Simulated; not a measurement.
# O2N4H8C2, r2SCAN: a self-consistent calculation at fixed positions

Program: an electronic-structure code (development build), plane waves with its own PAW datasets. The cell matches entry 1566506 of the Crystallography Open Database, at 0.993 times its volume per atom.

## Input

Lengths are in Å, energies in eV and positions fractional. Keys for the starting density, mixing and convergence are left out.

```yaml
crystal:
  lattice:
    - [5.5643484, 0.0, 0.0]
    - [0.0, 5.5643484, 0.0]
    - [0.0, 0.0, 4.67453148]
  atoms:
    - { symbol: O, position: [0.0, 0.5, 0.59624] }
    - { symbol: O, position: [0.5, 0.0, 0.40376] }
    - { symbol: "N", position: [0.14478, 0.64478, 0.1785] }
    - { symbol: "N", position: [0.64478, 0.85522, 0.8215] }
    - { symbol: "N", position: [0.85522, 0.35522, 0.1785] }
    - { symbol: "N", position: [0.35522, 0.14478, 0.8215] }
    - { symbol: H, position: [0.2552, 0.7552, 0.2858] }
    - { symbol: H, position: [0.7552, 0.7448, 0.7142] }
    - { symbol: H, position: [0.7448, 0.2448, 0.2858] }
    - { symbol: H, position: [0.2448, 0.2552, 0.7142] }
    - { symbol: H, position: [0.1429, 0.6429, 0.9645] }
    - { symbol: H, position: [0.6429, 0.8571, 0.0355] }
    - { symbol: H, position: [0.8571, 0.3571, 0.9645] }
    - { symbol: H, position: [0.3571, 0.1429, 0.0355] }
    - { symbol: C, position: [0.0, 0.5, 0.32826] }
    - { symbol: C, position: [0.5, 0.0, 0.67174] }
kpoints:
  mp_grid: { grid: [3, 3, 4], shift: [0.0, 0.0, 0.0] }
magnetization:
  spin_polarized: false
scf:
  occupations: { method: fermi_dirac }
  lower_state_search: "off"
hamiltonian:
  pseudopotentials: { kind: paw }
  xc: r2scan
basis:
  ecutwfc: 500
```

## Result

- Free energy: -3310.8299 eV per cell, -206.9269 eV per atom (its zero depends on the PAW datasets)
- Energy extrapolated to zero smearing: -3310.8299 eV per cell
- Valence electrons: 48
- k-points at the start of the run: 9
- Spin: not polarised

Electrons near each atom are the smooth valence density's integral over a sphere (radii in Å: O 0.95, N 1.02, H 0.66, C 1.06). The spheres may overlap, only waves up to 11 Å⁻¹ are summed, and the values aren't ionic charges.

| Atom | Electrons |
|---|---|
| O 1 | 6.01 |
| O 2 | 6.01 |
| N 3 | 5.69 |
| N 4 | 5.69 |
| N 5 | 5.69 |
| N 6 | 5.69 |
| H 7 | 0.97 |
| H 8 | 0.97 |
| H 9 | 0.97 |
| H 10 | 0.97 |
| H 11 | 0.97 |
| H 12 | 0.97 |
| H 13 | 0.97 |
| H 14 | 0.97 |
| C 15 | 5.67 |
| C 16 | 5.67 |

Long-wave Fourier components of the smooth valence density, as its integral over the cell times exp(-iG·r), in electrons:

| h k l | d, Å | Re | Im |
|---|---|---|---|
| 0 0 1 | 4.675 | -1.84 | 0.00 |
| 1 1 0 | 3.935 | -22.5 | 0.00 |
| 1 -1 0 | 3.935 | -22.5 | 0.00 |
| 0 1 1 | 3.579 | 0.00 | 6.87 |
| 0 1 -1 | 3.579 | 0.00 | -6.87 |
| 1 0 1 | 3.579 | 0.00 | -6.87 |
| 1 0 -1 | 3.579 | 0.00 | 6.87 |
| 1 1 1 | 3.010 | 6.34 | -9.70 |
| 1 1 -1 | 3.010 | 6.34 | 9.70 |
| 1 -1 1 | 3.010 | 6.34 | 9.70 |
| 1 -1 -1 | 3.010 | 6.34 | -9.70 |
| 0 2 0 | 2.782 | 6.68 | 0.00 |
| 2 0 0 | 2.782 | 6.68 | 0.00 |
| 1 2 0 | 2.489 | -10.4 | 0.00 |

This state isn't known to be the ground state.
